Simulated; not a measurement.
# LaEr3, a composed functional: a self-consistent calculation at fixed positions

Program: an electronic-structure code (development build), plane waves with its own PAW datasets. The cell is a known structure type with other elements put in, then strained and with its atoms displaced. It was generated, and needn't be a real material.

## Input

Lengths are in Å, energies in eV and positions fractional. Keys for the starting density, mixing and convergence are left out.

```yaml
crystal:
  lattice:
    - [4.610248, -0.018302, -0.02026]
    - [-0.018302, 4.658718, -0.010531]
    - [-0.02026, -0.010531, 4.561756]
  atoms:
    - { symbol: La, position: [0.012354, 0.98437, 0.017843] }
    - { symbol: Er, position: [0.99309, 0.48496, 0.478336] }
    - { symbol: Er, position: [0.498829, 0.001424, 0.484281] }
    - { symbol: Er, position: [0.512664, 0.503676, 0.975693] }
kpoints:
  mp_grid: { grid: [4, 4, 4], shift: [0.0, 0.5, 0.5] }
magnetization:
  spin_polarized: false
scf:
  occupations: { method: fermi_dirac }
  lower_state_search: "off"
hamiltonian:
  pseudopotentials: { kind: paw }
  xc: { exchange: pbe, correlation: none }
basis:
  ecutwfc: 420
```

## Result

- Free energy: -42093.7381 eV per cell, -10523.4345 eV per atom (its zero depends on the PAW datasets)
- Energy extrapolated to zero smearing: -42093.0523 eV per cell
- Valence electrons: 77
- k-points at the start of the run: 32
- Spin: not polarised

Electrons near each atom are the smooth valence density's integral over a sphere (radii in Å: La 1.40, Er 1.40). The spheres may overlap, only waves up to 11 Å⁻¹ are summed, and the values aren't ionic charges.

| Atom | Electrons |
|---|---|
| La 1 | 8.57 |
| Er 2 | 20.29 |
| Er 3 | 20.28 |
| Er 4 | 20.27 |

Long-wave Fourier components of the smooth valence density, as its integral over the cell times exp(-iG·r), in electrons:

| h k l | d, Å | Re | Im |
|---|---|---|---|
| 0 1 0 | 4.659 | -11.0 | -0.76 |
| 1 0 0 | 4.610 | -11.0 | 1.54 |
| 0 0 1 | 4.562 | -11.1 | -2.27 |
| 1 -1 0 | 3.290 | -10.8 | -1.14 |
| 0 1 -1 | 3.267 | -10.5 | 4.63 |
| 1 1 0 | 3.264 | -10.7 | -3.56 |
| 1 0 -1 | 3.257 | -10.3 | 3.69 |
| 0 1 1 | 3.252 | -10.9 | 0.09 |
| 1 0 1 | 3.228 | -10.6 | -3.04 |
| 1 -1 -1 | 2.672 | 42.7 | -6.58 |
| 1 1 -1 | 2.666 | 42.7 | -4.28 |
| 1 -1 1 | 2.664 | 42.9 | 3.06 |
| 1 1 1 | 2.643 | 42.3 | 5.26 |
| 0 2 0 | 2.329 | 37.9 | 1.92 |

This state isn't known to be the ground state.
